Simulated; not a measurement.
# Tm2Ga3Ge, PBE: a self-consistent calculation at fixed positions

Program: an electronic-structure code (development build), plane waves with its own PAW datasets. The cell is a crystal's, with a point defect. It was generated, and needn't be a real material.

## Input

Lengths are in Å, energies in eV and positions fractional. Keys for the starting density, mixing and convergence are left out.

```yaml
crystal:
  lattice:
    - [-2.053239, 3.385823, 3.94135]
    - [4.161071, 0.002123, 0.026612]
    - [2.056717, 3.439778, -3.985548]
  atoms:
    - { symbol: Tm, position: [0.835724, 0.594262, 0.668923] }
    - { symbol: Tm, position: [0.176063, 0.422854, 0.315407] }
    - { symbol: Ga, position: [0.219475, 0.189388, 0.841698] }
    - { symbol: Ge, position: [0.615587, 0.188301, 0.250321] }
    - { symbol: Ga, position: [0.795893, 0.898711, 0.050709] }
    - { symbol: Ga, position: [0.390488, 0.803395, 0.735767] }
kpoints:
  mp_grid: { grid: [4, 5, 4], shift: [0.0, 0.0, 0.5] }
magnetization:
  spin_polarized: false
scf:
  occupations: { method: fermi_dirac }
  lower_state_search: "off"
hamiltonian:
  pseudopotentials: { kind: paw }
  xc: pbe
basis:
  ecutwfc: 420
```

## Result

- Free energy: -41469.3037 eV per cell, -6911.5506 eV per atom (its zero depends on the PAW datasets)
- Energy extrapolated to zero smearing: -41468.9391 eV per cell
- Valence electrons: 99
- k-points at the start of the run: 40
- Spin: not polarised

Electrons near each atom are the smooth valence density's integral over a sphere (radii in Å: Tm 1.40, Ga 1.40, Ge 1.40). The spheres may overlap, only waves up to 11 Å⁻¹ are summed, and the values aren't ionic charges.

| Atom | Electrons |
|---|---|
| Tm 1 | 20.99 |
| Tm 2 | 20.99 |
| Ga 3 | 12.41 |
| Ge 4 | 13.04 |
| Ga 5 | 12.34 |
| Ga 6 | 12.39 |

Long-wave Fourier components of the smooth valence density, as its integral over the cell times exp(-iG·r), in electrons:

| h k l | d, Å | Re | Im |
|---|---|---|---|
| 0 0 1 | 5.213 | -1.72 | 4.25 |
| 1 0 0 | 5.146 | 6.63 | -0.09 |
| 1 0 -1 | 3.976 | -0.41 | 1.65 |
| 0 1 0 | 3.706 | -10.8 | -2.24 |
| 1 -1 -1 | 3.667 | -11.5 | -1.58 |
| 0 1 1 | 3.554 | -3.03 | -0.36 |
| 1 -1 0 | 3.551 | 0.93 | 4.65 |
| 1 0 1 | 3.413 | -5.47 | 4.78 |
| 0 1 -1 | 2.672 | 40.7 | -2.59 |
| 1 1 0 | 2.656 | -29.2 | 6.19 |
| 1 -1 -2 | 2.644 | 34.4 | -2.26 |
| 2 -1 -1 | 2.626 | -32.6 | 3.78 |
| 0 0 2 | 2.606 | -31.3 | -0.53 |
| 2 0 0 | 2.573 | -27.4 | 1.98 |

This state isn't known to be the ground state.
